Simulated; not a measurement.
# ZrInAu2, a composed functional: a self-consistent calculation at fixed positions

Program: an electronic-structure code (development build), plane waves with its own PAW datasets. The cell is strained, with displaced atoms. It was generated, and needn't be a real material.

## Input

Lengths are in Å, energies in eV and positions fractional. Keys for the starting density, mixing and convergence are left out.

```yaml
crystal:
  lattice:
    - [0.125257, 3.513354, 3.311753]
    - [3.354068, 0.115131, 3.321879]
    - [3.547937, 3.717349, -0.078738]
  atoms:
    - { symbol: Zr, position: [0.541333, 0.52965, 0.466393] }
    - { symbol: In, position: [0.033128, 0.01121, 0.957855] }
    - { symbol: Au, position: [0.27595, 0.228269, 0.272239] }
    - { symbol: Au, position: [0.72046, 0.732904, 0.766463] }
kpoints:
  mp_grid: { grid: [3, 3, 3], shift: [0, 0, 0] }
magnetization:
  spin_polarized: false
scf:
  occupations: { method: fermi_dirac }
hamiltonian:
  pseudopotentials: { kind: paw }
  xc: { exchange: pbesol, correlation: pbesol, exx: { coeff: 0.378 } }
basis:
  ecutwfc: 420
```

## Result

The hybrid ran on the mesh above. Its free energy and density were then corrected to a 5×5×4 mesh, by adding the change that a PBEsol run showed between the two meshes.

- Free energy: -35851.9435 eV per cell, -8962.9859 eV per atom (its zero depends on the PAW datasets)
- Valence electrons: 63
- k-points at the start of the run: 14
- Spin: not polarised

Electrons near each atom are the smooth valence density's integral over a sphere (radii in Å: Zr 1.40, In 1.40, Au 1.40). The spheres may overlap, only waves up to 11 Å⁻¹ are summed, and the values aren't ionic charges.

| Atom | Electrons |
|---|---|
| Zr 1 | 9.82 |
| In 2 | 11.52 |
| Au 3 | 18.00 |
| Au 4 | 18.00 |

Long-wave Fourier components of the smooth valence density, as its integral over the cell times exp(-iG·r), in electrons:

| h k l | d, Å | Re | Im |
|---|---|---|---|
| 0 0 1 | 4.140 | 0.94 | 0.88 |
| 1 1 1 | 4.015 | 6.94 | 1.75 |
| 0 1 0 | 3.845 | 2.23 | 0.82 |
| 1 0 0 | 3.834 | -3.09 | -0.02 |
| 1 0 1 | 3.546 | -10.6 | 3.04 |
| 0 1 1 | 3.377 | -11.1 | 1.75 |
| 1 1 0 | 3.355 | -11.4 | -8.55 |
| 1 1 2 | 2.565 | 30.5 | -0.65 |
| 0 1 -1 | 2.467 | 28.5 | 0.87 |
| 2 1 1 | 2.408 | 27.0 | -2.93 |
| 1 0 -1 | 2.403 | 27.2 | -2.23 |
| 1 2 1 | 2.358 | 27.2 | 0.23 |
| 1 -1 0 | 2.341 | 27.2 | -3.04 |
| 1 0 2 | 2.194 | 4.79 | 0.30 |

This state isn't known to be the ground state.
